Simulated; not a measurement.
# Ag2Ho2, PBE +U: a self-consistent calculation at fixed positions

Program: an electronic-structure code (development build), plane waves with its own PAW datasets. The cell matches entry 1509379 of the Crystallography Open Database, at 1.011 times its volume per atom.

## Input

Lengths are in Å, energies in eV and positions fractional. Keys for the starting density, mixing and convergence are left out.

```yaml
crystal:
  lattice:
    - [3.599332, 0.0, 3.599332]
    - [0.0, 3.599332, 0.0]
    - [3.599332, 0.0, -3.599332]
  atoms:
    - { symbol: Ag, position: [0.0, 0.0, 0.0] }
    - { symbol: Ag, position: [0.5, 0.0, 0.5] }
    - { symbol: Ho, position: [0.0, 0.5, 0.5], spin: 4.0 }
    - { symbol: Ho, position: [0.5, 0.5, 0.0], spin: -4.0 }
kpoints:
  mp_grid: { grid: [4, 5, 4], shift: [0.5, 0.5, 0.5] }
magnetization:
  spin_polarized: true
scf:
  occupations: { method: fermi_dirac }
hamiltonian:
  pseudopotentials: { kind: paw }
  xc: pbe
  hubbard:
    projectors: all-electron-ortho-atomic
    sites: [{ species: Ho, l: f, u: 4.58, j: 0.78 }]
basis:
  ecutwfc: 420
```

## Result

- Free energy: -37821.9781 eV per cell, -9455.4945 eV per atom (its zero depends on the PAW datasets)
- Energy extrapolated to zero smearing: -37821.8932 eV per cell
- Valence electrons: 80
- k-points at the start of the run: 40 (the crystal's symmetry wasn't imposed)
- Spin: collinear
- Total spin moment of the cell: about 0.0 μB

Electrons near each atom are the smooth valence density's integral over a sphere (radii in Å: Ag 1.40, Ho 1.40). The spheres may overlap, only waves up to 11 Å⁻¹ are summed, and the values aren't ionic charges. The spin moments are the program's own, from other spheres that don't overlap.

| Atom | Electrons | Spin moment, μB |
|---|---|---|
| Ag 1 | 18.16 | 0.00 |
| Ag 2 | 18.16 | 0.00 |
| Ho 3 | 18.78 | 3.83 |
| Ho 4 | 18.78 | -3.83 |

Long-wave Fourier components of the smooth valence density, as its integral over the cell times exp(-iG·r), in electrons:

| h k l | d, Å | Re | Im |
|---|---|---|---|
| 0 1 0 | 3.599 | -1.57 | 0.00 |
| 1 0 1 | 3.599 | -1.62 | 0.00 |
| 1 0 -1 | 3.599 | -1.62 | 0.00 |
| 2 0 0 | 2.545 | 45.6 | 0.00 |
| 0 0 2 | 2.545 | 45.6 | 0.00 |
| 1 1 1 | 2.545 | 45.6 | 0.00 |
| 1 1 -1 | 2.545 | 45.6 | 0.00 |
| 1 -1 1 | 2.545 | 45.6 | 0.00 |
| 1 -1 -1 | 2.545 | 45.6 | 0.00 |
| 0 1 2 | 2.078 | -2.25 | 0.00 |
| 0 1 -2 | 2.078 | -2.25 | 0.00 |
| 2 1 0 | 2.078 | -2.24 | 0.00 |
| 2 -1 0 | 2.078 | -2.24 | 0.00 |
| 0 2 0 | 1.800 | 30.4 | 0.00 |

A later search on this cell and these settings reached a lower state, so the state above isn't the ground state. An open f shell has many self-consistent states, and a run often ends in a higher one.
